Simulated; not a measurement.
# IrSn8Li2, PBE: a self-consistent calculation at fixed positions

Program: an electronic-structure code (development build), plane waves with its own PAW datasets. The cell is a crystal's, with a point defect. It was generated, and needn't be a real material.

## Input

Lengths are in Å, energies in eV and positions fractional. Keys for the starting density, mixing and convergence are left out.

```yaml
crystal:
  lattice:
    - [0.105242, 6.466078, 0.019218]
    - [6.574224, 0.105242, -0.003517]
    - [3.342757, 3.269136, -5.769041]
  atoms:
    - { symbol: Ir, position: [0.237264, 0.245052, 0.513023] }
    - { symbol: Sn, position: [0.606793, 0.498584, 0.339235] }
    - { symbol: Sn, position: [0.565495, 0.046146, 0.250819] }
    - { symbol: Sn, position: [0.037148, 0.175522, 0.305897] }
    - { symbol: Sn, position: [0.194546, 0.701886, 0.260849] }
    - { symbol: Sn, position: [0.760499, 0.233511, 0.832259] }
    - { symbol: Sn, position: [0.930915, 0.760203, 0.756963] }
    - { symbol: Sn, position: [0.534827, 0.001297, 0.689241] }
    - { symbol: Sn, position: [0.331182, 0.515608, 0.710911] }
    - { symbol: Li, position: [0.028937, 0.999361, 0.96224] }
    - { symbol: Li, position: [0.420417, 0.504344, 0.034694] }
kpoints:
  mp_grid: { grid: [3, 3, 3], shift: [0.5, 0.0, 0.5] }
magnetization:
  spin_polarized: false
scf:
  occupations: { method: fermi_dirac, width: 0.0188 }
  lower_state_search: "off"
hamiltonian:
  pseudopotentials: { kind: paw }
  xc: pbe
basis:
  ecutwfc: 420
```

## Result

- Free energy: -60536.2611 eV per cell, -5503.2965 eV per atom (its zero depends on the PAW datasets)
- Energy extrapolated to zero smearing: -60536.2591 eV per cell
- Valence electrons: 135
- k-points at the start of the run: 14
- Spin: not polarised

Electrons near each atom are the smooth valence density's integral over a sphere (radii in Å: Ir 1.40, Sn 1.40, Li 1.40). The spheres may overlap, only waves up to 11 Å⁻¹ are summed, and the values aren't ionic charges.

| Atom | Electrons |
|---|---|
| Ir 1 | 16.19 |
| Sn 2 | 12.54 |
| Sn 3 | 12.40 |
| Sn 4 | 12.31 |
| Sn 5 | 12.22 |
| Sn 6 | 12.43 |
| Sn 7 | 12.21 |
| Sn 8 | 12.31 |
| Sn 9 | 12.31 |
| Li 10 | 2.93 |
| Li 11 | 3.03 |

Long-wave Fourier components of the smooth valence density, as its integral over the cell times exp(-iG·r), in electrons:

| h k l | d, Å | Re | Im |
|---|---|---|---|
| 0 0 1 | 5.777 | -21.8 | 1.09 |
| 0 1 1 | 5.715 | -0.23 | 11.7 |
| 0 1 0 | 5.709 | 3.77 | -16.1 |
| 1 0 0 | 5.655 | -8.81 | -8.92 |
| 1 0 1 | 5.627 | -2.85 | 18.2 |
| 1 1 1 | 4.684 | -3.58 | -2.81 |
| 1 -1 0 | 4.535 | -0.09 | 8.09 |
| 1 1 0 | 3.644 | 4.30 | 15.1 |
| 1 1 2 | 3.632 | 1.93 | 2.47 |
| 1 -1 -1 | 3.576 | -14.5 | -0.95 |
| 1 -1 1 | 3.559 | -15.6 | -2.21 |
| 0 1 2 | 3.324 | 4.99 | -20.6 |
| 0 1 -1 | 3.321 | 5.06 | 9.11 |
| 1 0 -1 | 3.317 | 11.7 | 13.5 |

This state isn't known to be the ground state.
